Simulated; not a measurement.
# Mg2Mo2N4, a composed functional: a self-consistent calculation at fixed positions

Program: an electronic-structure code (development build), plane waves with its own PAW datasets. The cell matches entry 7208132 of the Crystallography Open Database, at 1.002 times its volume per atom.

## Input

Lengths are in Å, energies in eV and positions fractional. Keys for the starting density, mixing and convergence are left out.

```yaml
crystal:
  lattice:
    - [2.912986, 0.0, 0.0]
    - [-1.456488, 2.522724, 0.0]
    - [0.0, 0.0, 10.558176]
  atoms:
    - { symbol: Mg, position: [0.0, 0.0, 0.0] }
    - { symbol: Mg, position: [0.0, 0.0, 0.5] }
    - { symbol: Mo, position: [0.33333, 0.66667, 0.75] }
    - { symbol: Mo, position: [0.66666, 0.33333, 0.25] }
    - { symbol: "N", position: [0.33333, 0.66667, 0.1384] }
    - { symbol: "N", position: [0.66666, 0.33333, 0.6384] }
    - { symbol: "N", position: [0.33333, 0.66667, 0.3616] }
    - { symbol: "N", position: [0.66667, 0.33334, 0.8616] }
kpoints:
  mp_grid: { grid: [5, 5, 1], shift: [0, 0, 0] }
magnetization:
  spin_polarized: false
scf:
  occupations: { method: fermi_dirac }
hamiltonian:
  pseudopotentials: { kind: paw }
  xc:
    exchange: pbe
    correlation: pbe
    exx: { coeff: 0.238, omega: 0.204 }
basis:
  ecutwfc: 420
```

## Result

The hybrid ran on the mesh above. Its free energy and density were then corrected to a 7×7×2 mesh, by adding the change that a PBE run showed between the two meshes.

- Free energy: -15305.9817 eV per cell, -1913.2477 eV per atom (its zero depends on the PAW datasets)
- Valence electrons: 68
- k-points at the start of the run: 5
- Spin: not polarised

Electrons near each atom are the smooth valence density's integral over a sphere (radii in Å: Mg 1.40, Mo 1.40, N 1.02). The spheres may overlap, only waves up to 11 Å⁻¹ are summed, and the values aren't ionic charges.

| Atom | Electrons |
|---|---|
| Mg 1 | 9.47 |
| Mg 2 | 9.47 |
| Mo 3 | 13.53 |
| Mo 4 | 13.53 |
| N 5 | 5.14 |
| N 6 | 5.14 |
| N 7 | 5.14 |
| N 8 | 5.14 |

Long-wave Fourier components of the smooth valence density, as its integral over the cell times exp(-iG·r), in electrons:

| h k l | d, Å | Re | Im |
|---|---|---|---|
| 0 0 2 | 5.279 | -8.14 | 0.00 |
| 0 0 4 | 2.639 | 14.9 | 0.00 |
| 1 -1 0 | 2.523 | 0.98 | 0.00 |
| 0 1 0 | 2.523 | 0.98 | 0.00 |
| 1 0 0 | 2.523 | 0.98 | 0.00 |
| 1 -1 1 | 2.454 | -2.91 | 0.00 |
| 1 -1 -1 | 2.454 | 2.91 | 0.00 |
| 0 1 1 | 2.454 | -2.91 | 0.00 |
| 0 1 -1 | 2.454 | 2.91 | 0.00 |
| 1 0 1 | 2.454 | 2.91 | 0.00 |
| 1 0 -1 | 2.454 | -2.91 | 0.00 |
| 0 1 2 | 2.276 | 18.6 | 0.00 |
| 0 1 -2 | 2.276 | 18.6 | 0.00 |
| 1 0 2 | 2.276 | 18.6 | 0.00 |

This state isn't known to be the ground state.
